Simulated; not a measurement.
# Pb2NdI2O8BBi2, PBE: a self-consistent calculation at fixed positions

Program: an electronic-structure code (development build), plane waves with its own PAW datasets. The cell is a stack of two films. It was generated, and needn't be a real material.

## Input

Lengths are in Å, energies in eV and positions fractional. Keys for the starting density, mixing and convergence are left out.

```yaml
crystal:
  lattice:
    - [3.886831, 0.064372, -0.073549]
    - [0.157281, 9.402075, 0.527863]
    - [-0.159152, 0.467492, 8.276578]
  atoms:
    - { symbol: Pb, position: [0.322151, 0.7308, 0.376105] }
    - { symbol: Pb, position: [0.313971, 0.24581, 0.368402] }
    - { symbol: Nd, position: [0.814185, 0.992526, 0.12323] }
    - { symbol: I, position: [0.790321, 0.487821, 0.127344] }
    - { symbol: O, position: [0.820272, 0.834806, 0.386116] }
    - { symbol: O, position: [0.304889, 0.848559, 0.121659] }
    - { symbol: O, position: [0.845501, 0.132164, 0.371981] }
    - { symbol: O, position: [0.32569, 0.136151, 0.126092] }
    - { symbol: I, position: [0.692902, 0.764465, 0.611398] }
    - { symbol: B, position: [0.694378, 0.259496, 0.626679] }
    - { symbol: O, position: [0.692828, 0.125362, 0.82416] }
    - { symbol: O, position: [0.203507, 0.119033, 0.621384] }
    - { symbol: O, position: [0.692765, 0.393686, 0.832767] }
    - { symbol: O, position: [0.194617, 0.403165, 0.6084] }
    - { symbol: Bi, position: [0.192098, 0.995959, 0.826176] }
    - { symbol: Bi, position: [0.177906, 0.508723, 0.823163] }
kpoints:
  mp_grid: { grid: [5, 2, 3], shift: [0.5, 0.0, 0.5] }
magnetization:
  spin_polarized: false
scf:
  occupations: { method: fermi_dirac }
  lower_state_search: "off"
hamiltonian:
  pseudopotentials: { kind: paw }
  xc: pbe
basis:
  ecutwfc: 420
```

## Result

- Free energy: -75642.7982 eV per cell, -4727.6749 eV per atom (its zero depends on the PAW datasets)
- Energy extrapolated to zero smearing: -75642.4846 eV per cell
- Valence electrons: 157
- k-points at the start of the run: 16
- Spin: not polarised

Electrons near each atom are the smooth valence density's integral over a sphere (radii in Å: Pb 1.40, Nd 1.40, I 1.40, O 0.95, B 1.15, Bi 1.40). The spheres may overlap, only waves up to 11 Å⁻¹ are summed, and the values aren't ionic charges.

| Atom | Electrons |
|---|---|
| Pb 1 | 12.29 |
| Pb 2 | 11.98 |
| Nd 3 | 11.58 |
| I 4 | 15.10 |
| O 5 | 5.76 |
| O 6 | 5.60 |
| O 7 | 5.55 |
| O 8 | 5.54 |
| I 9 | 15.42 |
| B 10 | 1.92 |
| O 11 | 5.56 |
| O 12 | 5.64 |
| O 13 | 5.55 |
| O 14 | 5.47 |
| Bi 15 | 12.98 |
| Bi 16 | 12.80 |

Long-wave Fourier components of the smooth valence density, as its integral over the cell times exp(-iG·r), in electrons:

| h k l | d, Å | Re | Im |
|---|---|---|---|
| 0 1 0 | 9.353 | 9.94 | -0.62 |
| 0 0 1 | 8.232 | -2.69 | -0.42 |
| 0 1 1 | 6.559 | 0.32 | -14.5 |
| 0 1 -1 | 5.859 | -3.89 | -2.66 |
| 0 2 0 | 4.676 | 7.42 | 0.43 |
| 0 2 1 | 4.280 | 46.9 | 15.9 |
| 0 0 2 | 4.116 | -14.3 | -1.86 |
| 0 1 2 | 3.935 | 8.82 | 7.80 |
| 1 0 0 | 3.883 | 2.26 | -3.08 |
| 0 2 -1 | 3.882 | 46.8 | -11.2 |
| 1 1 0 | 3.633 | -8.45 | -6.44 |
| 0 1 -2 | 3.619 | -7.47 | 4.66 |
| 1 0 -1 | 3.569 | -0.69 | 2.99 |
| 1 -1 0 | 3.541 | 8.06 | -0.10 |

This state isn't known to be the ground state.
